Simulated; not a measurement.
# Mn4Sr4Sn4, a composed functional +U: a self-consistent calculation at fixed positions

Program: an electronic-structure code (development build), plane waves with its own PAW datasets. The cell is strained, with displaced atoms. It was generated, and needn't be a real material.

## Input

Lengths are in Å, energies in eV and positions fractional. Keys for the starting density, mixing and convergence are left out.

```yaml
crystal:
  lattice:
    - [9.2639, -0.035247, -0.04833]
    - [-0.017623, 4.548286, -0.062991]
    - [-0.040223, -0.10485, 7.543016]
  atoms:
    - { symbol: Mn, position: [0.4059, 0.236573, 0.478914] }
    - { symbol: Mn, position: [0.867661, 0.235322, 0.502947] }
    - { symbol: Mn, position: [0.113707, 0.78635, 0.489235] }
    - { symbol: Mn, position: [0.616462, 0.774738, 0.527508] }
    - { symbol: Sr, position: [0.111462, 0.268842, 0.191578] }
    - { symbol: Sr, position: [0.655628, 0.258022, 0.178753] }
    - { symbol: Sr, position: [0.363973, 0.770467, 0.794043] }
    - { symbol: Sr, position: [0.916355, 0.731282, 0.831304] }
    - { symbol: Sn, position: [0.131397, 0.22091, 0.693367] }
    - { symbol: Sn, position: [0.593456, 0.272095, 0.739482] }
    - { symbol: Sn, position: [0.393328, 0.751438, 0.261382] }
    - { symbol: Sn, position: [0.866066, 0.687379, 0.290979] }
kpoints:
  mp_grid: { grid: [2, 4, 3], shift: [0.0, 0.0, 0.0] }
magnetization:
  spin_polarized: false
scf:
  occupations: { method: fermi_dirac }
  lower_state_search: "off"
hamiltonian:
  pseudopotentials: { kind: paw }
  xc: { exchange: r2scan, correlation: pbe }
  hubbard:
    projectors: all-electron-ortho-atomic
    sites: [{ species: Mn, l: d, u_eff: 2.16 }]
basis:
  ecutwfc: 500
```

## Result

- Free energy: -53973.1291 eV per cell, -4497.7608 eV per atom (its zero depends on the PAW datasets)
- Energy extrapolated to zero smearing: -53973.0272 eV per cell
- Valence electrons: 156
- k-points at the start of the run: 14
- Spin: not polarised

Electrons near each atom are the smooth valence density's integral over a sphere (radii in Å: Mn 1.40, Sr 1.40, Sn 1.40). The spheres may overlap, only waves up to 11 Å⁻¹ are summed, and the values aren't ionic charges.

| Atom | Electrons |
|---|---|
| Mn 1 | 14.20 |
| Mn 2 | 14.15 |
| Mn 3 | 14.25 |
| Mn 4 | 14.13 |
| Sr 5 | 8.07 |
| Sr 6 | 8.11 |
| Sr 7 | 8.11 |
| Sr 8 | 8.05 |
| Sn 9 | 12.47 |
| Sn 10 | 12.40 |
| Sn 11 | 12.31 |
| Sn 12 | 12.49 |

Eigenvalues of the Hubbard occupation matrices (for one spin):

- Mn 1 3d: 0.11 0.14 0.85 0.89 0.92
- Mn 2 3d: 0.10 0.13 0.88 0.91 0.92
- Mn 3 3d: 0.11 0.15 0.85 0.91 0.93
- Mn 4 3d: 0.10 0.12 0.88 0.89 0.92

Long-wave Fourier components of the smooth valence density, as its integral over the cell times exp(-iG·r), in electrons:

| h k l | d, Å | Re | Im |
|---|---|---|---|
| 1 0 0 | 9.263 | -1.98 | 1.43 |
| 0 0 1 | 7.540 | -52.0 | -0.53 |
| 1 0 -1 | 5.879 | -2.72 | 1.80 |
| 1 0 1 | 5.817 | 3.20 | -2.55 |
| 2 0 0 | 4.632 | 12.5 | -0.65 |
| 0 1 0 | 4.547 | 2.36 | -0.95 |
| 1 -1 0 | 4.095 | -3.43 | -8.09 |
| 1 1 0 | 4.069 | 0.99 | -4.32 |
| 2 0 -1 | 3.966 | -25.3 | -3.21 |
| 0 1 -1 | 3.942 | -20.3 | -3.78 |
| 2 0 1 | 3.928 | 14.0 | 5.46 |
| 0 1 1 | 3.847 | 6.63 | 6.26 |
| 0 0 2 | 3.770 | -5.97 | -1.67 |
| 1 -1 1 | 3.629 | -0.85 | 5.72 |

A later search on this cell and these settings reached a state 1.5 meV per atom lower, so the state above isn't the ground state.
